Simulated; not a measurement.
# Cu2Cr2S4, r2SCAN: a self-consistent calculation at fixed positions

Program: an electronic-structure code (development build), plane waves with its own PAW datasets. The cell matches entry 9012112 of the Crystallography Open Database, at 1.040 times its volume per atom.

## Input

Lengths are in Å, energies in eV and positions fractional. Keys for the starting density, mixing and convergence are left out.

```yaml
crystal:
  lattice:
    - [1.75937286, -1.01577338, 12.57485513]
    - [-1.75937286, 1.01577338, 6.28742756]
    - [1.75937286, 3.04732013, 0.0]
  atoms:
    - { symbol: Cu, position: [0.1475, 0.1475, 0.0] }
    - { symbol: Cu, position: [0.6475, 0.1475, 0.5] }
    - { symbol: Cr, position: [0.0, 0.0, 0.0] }
    - { symbol: Cr, position: [0.5, 0.0, 0.5] }
    - { symbol: S, position: [0.2661, 0.2661, 0.0] }
    - { symbol: S, position: [0.7661, 0.2661, 0.5] }
    - { symbol: S, position: [0.2417, 0.7417, 0.5] }
    - { symbol: S, position: [0.7417, 0.7417, 0.0] }
kpoints:
  mp_grid: { grid: [3, 6, 5], shift: [0.0, 0.0, 0.5] }
magnetization:
  spin_polarized: true
scf:
  occupations: { method: fermi_dirac }
hamiltonian:
  pseudopotentials: { kind: paw }
  xc: r2scan
basis:
  ecutwfc: 500
```

## Result

- Free energy: -23657.2216 eV per cell, -2957.1527 eV per atom (its zero depends on the PAW datasets)
- Energy extrapolated to zero smearing: -23657.2197 eV per cell
- Valence electrons: 90
- k-points at the start of the run: 30
- Spin: collinear
- Total spin moment of the cell: about 6.0 μB

Electrons near each atom are the smooth valence density's integral over a sphere (radii in Å: Cu 1.40, Cr 1.40, S 1.32). The spheres may overlap, only waves up to 11 Å⁻¹ are summed, and the values aren't ionic charges. The spin moments are the program's own, from other spheres that don't overlap.

| Atom | Electrons | Spin moment, μB |
|---|---|---|
| Cu 1 | 18.55 | -0.01 |
| Cu 2 | 18.55 | -0.01 |
| Cr 3 | 13.34 | 2.78 |
| Cr 4 | 13.34 | 2.78 |
| S 5 | 5.51 | -0.08 |
| S 6 | 5.51 | -0.08 |
| S 7 | 5.52 | -0.03 |
| S 8 | 5.52 | -0.03 |

Long-wave Fourier components of the smooth valence density, as its integral over the cell times exp(-iG·r), in electrons:

| h k l | d, Å | Re | Im |
|---|---|---|---|
| 2 1 0 | 6.287 | -3.58 | -12.8 |
| 4 2 0 | 3.144 | 31.5 | 21.2 |
| 0 1 0 | 3.008 | 35.4 | -23.3 |
| 1 0 1 | 3.008 | 35.4 | -23.3 |
| 1 0 -1 | 3.008 | 35.4 | -23.3 |
| 2 0 0 | 2.900 | 0.46 | -27.1 |
| 1 1 1 | 2.900 | 0.46 | -27.1 |
| 1 1 -1 | 2.900 | 0.46 | -27.1 |
| 2 2 0 | 2.559 | 1.05 | 13.7 |
| 3 1 1 | 2.559 | 1.05 | 13.7 |
| 3 1 -1 | 2.559 | 1.05 | 13.7 |
| 4 1 0 | 2.370 | 11.3 | 26.0 |
| 3 2 1 | 2.370 | 11.3 | 26.0 |
| 3 2 -1 | 2.370 | 11.3 | 26.0 |

This state isn't known to be the ground state.
